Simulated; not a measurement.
# Na3Zr2ISe6, r2SCAN: a self-consistent calculation at fixed positions

Program: an electronic-structure code (development build), plane waves with its own PAW datasets. The cell is a crystal's, with a point defect. It was generated, and needn't be a real material.

## Input

Lengths are in Å, energies in eV and positions fractional. Keys for the starting density, mixing and convergence are left out.

```yaml
crystal:
  lattice:
    - [6.900081, 0.047984, -0.159691]
    - [3.408431, -5.986168, -0.164605]
    - [2.48987, -0.080747, -6.941324]
  atoms:
    - { symbol: Na, position: [0.997369, 0.998762, 0.005122] }
    - { symbol: Na, position: [0.154963, 0.681249, 0.50353] }
    - { symbol: Na, position: [0.832262, 0.326628, 0.503456] }
    - { symbol: Zr, position: [0.671392, 0.662945, 0.005197] }
    - { symbol: Zr, position: [0.333665, 0.335424, 0.997901] }
    - { symbol: I, position: [0.506865, 0.995966, 0.50467] }
    - { symbol: Se, position: [0.922973, 0.634783, 0.225013] }
    - { symbol: Se, position: [0.429105, 0.638247, 0.772961] }
    - { symbol: Se, position: [0.081263, 0.364093, 0.775931] }
    - { symbol: Se, position: [0.567555, 0.359969, 0.222964] }
    - { symbol: Se, position: [0.293514, 0.992654, 0.221691] }
    - { symbol: Se, position: [0.727193, 0.99849, 0.774203] }
kpoints:
  mp_grid: { grid: [3, 3, 3], shift: [0.5, 0.5, 0.0] }
magnetization:
  spin_polarized: false
scf:
  occupations: { method: fermi_dirac, width: 0.0172 }
  lower_state_search: "off"
hamiltonian:
  pseudopotentials: { kind: paw }
  xc: r2scan
basis:
  ecutwfc: 500
```

## Result

- Free energy: -53265.7191 eV per cell, -4438.8099 eV per atom (its zero depends on the PAW datasets)
- Energy extrapolated to zero smearing: -53265.7141 eV per cell
- Valence electrons: 164
- k-points at the start of the run: 14
- Spin: not polarised

Electrons near each atom are the smooth valence density's integral over a sphere (radii in Å: Na 1.40, Zr 1.40, I 1.40, Se 1.40). The spheres may overlap, only waves up to 11 Å⁻¹ are summed, and the values aren't ionic charges.

| Atom | Electrons |
|---|---|
| Na 1 | 8.28 |
| Na 2 | 8.27 |
| Na 3 | 8.26 |
| Zr 4 | 9.91 |
| Zr 5 | 9.91 |
| I 6 | 15.05 |
| Se 7 | 15.18 |
| Se 8 | 15.18 |
| Se 9 | 15.17 |
| Se 10 | 15.18 |
| Se 11 | 15.15 |
| Se 12 | 15.12 |

Long-wave Fourier components of the smooth valence density, as its integral over the cell times exp(-iG·r), in electrons:

| h k l | d, Å | Re | Im |
|---|---|---|---|
| 0 0 1 | 6.880 | 11.0 | 0.46 |
| 0 1 0 | 6.008 | -3.27 | 1.19 |
| 1 0 0 | 5.731 | -13.8 | 1.01 |
| 1 1 0 | 5.622 | -13.5 | 1.56 |
| 1 1 1 | 5.283 | -2.54 | 0.59 |
| 1 0 1 | 5.268 | 2.11 | 0.29 |
| 0 1 1 | 4.591 | -8.31 | -0.64 |
| 0 1 -1 | 4.462 | -8.89 | -0.76 |
| 1 0 -1 | 3.860 | 5.08 | -1.96 |
| 1 1 -1 | 3.788 | 8.73 | -0.86 |
| 1 1 2 | 3.486 | -1.05 | -0.46 |
| 1 0 2 | 3.453 | 1.56 | 2.30 |
| 0 0 2 | 3.440 | -22.0 | -3.04 |
| 1 -1 0 | 3.437 | -9.12 | 0.24 |

This state isn't known to be the ground state.
